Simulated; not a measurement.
# Cd6P4, BLYP: a self-consistent calculation at fixed positions

Program: an electronic-structure code (development build), plane waves with its own PAW datasets. The cell is strained, with displaced atoms. It was generated, and needn't be a real material.

## Input

Lengths are in Å, energies in eV and positions fractional. Keys for the starting density, mixing and convergence are left out.

```yaml
crystal:
  lattice:
    - [5.856553, -0.097561, 0.04971]
    - [-0.097561, 6.272954, 0.134744]
    - [0.04971, 0.134744, 6.410172]
  atoms:
    - { symbol: Cd, position: [0.009229, 0.500642, 0.496859] }
    - { symbol: Cd, position: [0.988159, 0.502318, 0.009235] }
    - { symbol: Cd, position: [0.475995, 0.010812, 0.48284] }
    - { symbol: Cd, position: [0.001329, 0.981391, 0.497784] }
    - { symbol: Cd, position: [0.495672, 0.001487, 0.975406] }
    - { symbol: Cd, position: [0.502365, 0.49684, 0.985708] }
    - { symbol: P, position: [0.252471, 0.257256, 0.234316] }
    - { symbol: P, position: [0.216113, 0.756091, 0.765599] }
    - { symbol: P, position: [0.734866, 0.740124, 0.247755] }
    - { symbol: P, position: [0.747087, 0.230909, 0.763707] }
kpoints:
  mp_grid: { grid: [3, 3, 3], shift: [0.5, 0.5, 0.0] }
magnetization:
  spin_polarized: false
scf:
  occupations: { method: gaussian, width: 0.0259 }
  lower_state_search: "off"
hamiltonian:
  pseudopotentials: { kind: paw }
  xc: blyp
basis:
  ecutwfc: 420
```

## Result

- Free energy: -52657.2847 eV per cell, -5265.7285 eV per atom (its zero depends on the PAW datasets)
- Energy extrapolated to zero smearing: -52657.2847 eV per cell
- Valence electrons: 140
- k-points at the start of the run: 14
- Spin: not polarised

Electrons near each atom are the smooth valence density's integral over a sphere (radii in Å: Cd 1.40, P 1.39). The spheres may overlap, only waves up to 11 Å⁻¹ are summed, and the values aren't ionic charges.

| Atom | Electrons |
|---|---|
| Cd 1 | 18.72 |
| Cd 2 | 18.84 |
| Cd 3 | 18.76 |
| Cd 4 | 18.79 |
| Cd 5 | 18.84 |
| Cd 6 | 18.82 |
| P 7 | 4.52 |
| P 8 | 4.56 |
| P 9 | 4.42 |
| P 10 | 4.52 |

Long-wave Fourier components of the smooth valence density, as its integral over the cell times exp(-iG·r), in electrons:

| h k l | d, Å | Re | Im |
|---|---|---|---|
| 0 0 1 | 6.405 | 1.00 | 0.78 |
| 0 1 0 | 6.266 | 0.04 | 0.70 |
| 1 0 0 | 5.854 | 0.45 | -2.63 |
| 0 1 1 | 4.578 | -32.7 | -0.15 |
| 0 1 -1 | 4.386 | -32.1 | -2.53 |
| 1 0 1 | 4.359 | -32.5 | 1.47 |
| 1 -1 0 | 4.349 | -31.8 | -7.55 |
| 1 0 -1 | 4.284 | -31.8 | 6.97 |
| 1 1 0 | 4.209 | -31.8 | 0.92 |
| 1 -1 -1 | 3.627 | -0.53 | 10.5 |
| 1 1 1 | 3.586 | -0.89 | 9.27 |
| 1 -1 1 | 3.570 | -0.07 | -6.50 |
| 1 1 -1 | 3.453 | 1.33 | -13.2 |
| 0 0 2 | 3.203 | 74.6 | 9.39 |

This state isn't known to be the ground state.
